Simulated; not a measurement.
# Cd10K4Sb2, a composed functional: a self-consistent calculation at fixed positions

Program: an electronic-structure code (development build), plane waves with its own PAW datasets. The cell is a known structure type with other elements put in, at an estimated volume. It was generated, and needn't be a real material.

## Input

Lengths are in Å, energies in eV and positions fractional. Keys for the starting density, mixing and convergence are left out.

```yaml
crystal:
  lattice:
    - [7.083783, 0.0, 0.0]
    - [3.541891, -7.754269, 0.0]
    - [0.0, 0.0, -7.364003]
  atoms:
    - { symbol: Cd, position: [0.333, 0.778, 0.028] }
    - { symbol: Cd, position: [0.667, 0.222, 0.528] }
    - { symbol: Cd, position: [0.111, 0.222, 0.972] }
    - { symbol: Cd, position: [0.889, 0.778, 0.472] }
    - { symbol: Cd, position: [0.667, 0.222, 0.972] }
    - { symbol: Cd, position: [0.333, 0.778, 0.472] }
    - { symbol: Cd, position: [0.889, 0.778, 0.028] }
    - { symbol: Cd, position: [0.111, 0.222, 0.528] }
    - { symbol: K, position: [0.578, 0.844, 0.75] }
    - { symbol: K, position: [0.422, 0.156, 0.25] }
    - { symbol: K, position: [0.25, 0.5, 0.75] }
    - { symbol: K, position: [0.75, 0.5, 0.25] }
    - { symbol: Sb, position: [0.911, 0.178, 0.75] }
    - { symbol: Sb, position: [0.089, 0.822, 0.25] }
    - { symbol: Cd, position: [0.759, 0.482, 0.75] }
    - { symbol: Cd, position: [0.241, 0.518, 0.25] }
kpoints:
  mp_grid: { grid: [3, 3, 3], shift: [0.0, 0.5, 0.5] }
magnetization:
  spin_polarized: false
scf:
  occupations: { method: methfessel_paxton, width: 0.0211 }
  lower_state_search: "off"
hamiltonian:
  pseudopotentials: { kind: paw }
  xc: { exchange: slater, correlation: pbe }
basis:
  ecutwfc: 420
```

## Result

- Free energy: -99075.3537 eV per cell, -6192.2096 eV per atom (its zero depends on the PAW datasets)
- Energy extrapolated to zero smearing: -99075.3537 eV per cell
- Valence electrons: 266
- k-points at the start of the run: 8
- Spin: not polarised

Electrons near each atom are the smooth valence density's integral over a sphere (radii in Å: Cd 1.40, K 1.40, Sb 1.40). The spheres may overlap, only waves up to 11 Å⁻¹ are summed, and the values aren't ionic charges.

| Atom | Electrons |
|---|---|
| Cd 1 | 18.97 |
| Cd 2 | 18.97 |
| Cd 3 | 18.97 |
| Cd 4 | 18.97 |
| Cd 5 | 18.97 |
| Cd 6 | 18.97 |
| Cd 7 | 18.97 |
| Cd 8 | 18.97 |
| K 9 | 8.03 |
| K 10 | 8.03 |
| K 11 | 7.89 |
| K 12 | 7.89 |
| Sb 13 | 14.22 |
| Sb 14 | 14.22 |
| Cd 15 | 18.96 |
| Cd 16 | 18.96 |

Long-wave Fourier components of the smooth valence density, as its integral over the cell times exp(-iG·r), in electrons:

| h k l | d, Å | Re | Im |
|---|---|---|---|
| 0 1 0 | 7.754 | -6.20 | 0.00 |
| 1 0 0 | 6.443 | 30.1 | 0.00 |
| 1 1 0 | 6.443 | 30.1 | 0.00 |
| 0 1 1 | 5.340 | 38.0 | 0.00 |
| 0 1 -1 | 5.340 | -38.0 | 0.00 |
| 1 0 1 | 4.849 | -41.7 | 0.00 |
| 1 0 -1 | 4.849 | 41.7 | 0.00 |
| 1 1 1 | 4.849 | 41.7 | 0.00 |
| 1 1 -1 | 4.849 | -41.7 | 0.00 |
| 1 2 0 | 4.176 | -20.0 | 0.00 |
| 1 -1 0 | 4.176 | -20.0 | 0.00 |
| 0 2 0 | 3.877 | -91.5 | 0.00 |
| 0 0 2 | 3.682 | 39.2 | 0.00 |
| 1 2 1 | 3.632 | 17.2 | 0.00 |

This state isn't known to be the ground state.
